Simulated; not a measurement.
# Cs2Br2, a composed functional: a self-consistent calculation at fixed positions

Program: an electronic-structure code (development build), plane waves with its own PAW datasets. The cell is strained, with displaced atoms. It was generated, and needn't be a real material.

## Input

Lengths are in Å, energies in eV and positions fractional. Keys for the starting density, mixing and convergence are left out.

```yaml
crystal:
  lattice:
    - [4.263456, 0.070786, -4.296348]
    - [-0.002603, 4.320803, -0.073389]
    - [4.31483, -0.075992, 4.347721]
  atoms:
    - { symbol: Cs, position: [0.045071, 0.897985, 0.036621] }
    - { symbol: Cs, position: [0.511947, 0.977397, 0.526285] }
    - { symbol: Br, position: [0.991292, 0.581859, 0.557594] }
    - { symbol: Br, position: [0.508288, 0.535377, 0.976653] }
kpoints:
  mp_grid: { grid: [3, 4, 3], shift: [0.0, 0.0, 0.0] }
magnetization:
  spin_polarized: false
scf:
  occupations: { method: fermi_dirac }
  lower_state_search: "off"
hamiltonian:
  pseudopotentials: { kind: paw }
  xc: { exchange: r2scan, correlation: pbesol }
basis:
  ecutwfc: 500
```

## Result

- Free energy: -16998.0374 eV per cell, -4249.5093 eV per atom (its zero depends on the PAW datasets)
- Energy extrapolated to zero smearing: -16998.0374 eV per cell
- Valence electrons: 32
- k-points at the start of the run: 19
- Spin: not polarised

Electrons near each atom are the smooth valence density's integral over a sphere (radii in Å: Cs 1.40, Br 1.40). The spheres may overlap, only waves up to 11 Å⁻¹ are summed, and the values aren't ionic charges.

| Atom | Electrons |
|---|---|
| Cs 1 | 6.72 |
| Cs 2 | 6.70 |
| Br 3 | 6.16 |
| Br 4 | 6.16 |

Long-wave Fourier components of the smooth valence density, as its integral over the cell times exp(-iG·r), in electrons:

| h k l | d, Å | Re | Im |
|---|---|---|---|
| 0 0 1 | 6.124 | 0.23 | 2.53 |
| 1 0 0 | 6.051 | -0.23 | -0.72 |
| 1 0 -1 | 4.320 | 1.05 | -0.79 |
| 0 1 0 | 4.319 | 0.30 | 7.15 |
| 1 0 1 | 4.289 | 0.02 | -2.68 |
| 0 1 -1 | 3.571 | -1.04 | 2.68 |
| 1 1 0 | 3.554 | 0.03 | 1.80 |
| 0 1 1 | 3.489 | -1.64 | -0.96 |
| 1 -1 0 | 3.478 | -0.90 | -3.65 |
| 1 1 -1 | 3.107 | 11.7 | 0.93 |
| 0 0 2 | 3.062 | 10.9 | -3.53 |
| 1 -1 1 | 3.045 | 9.88 | -2.38 |
| 1 1 1 | 3.042 | 11.1 | -2.49 |
| 2 0 0 | 3.026 | 11.5 | -2.04 |

This state isn't known to be the ground state.
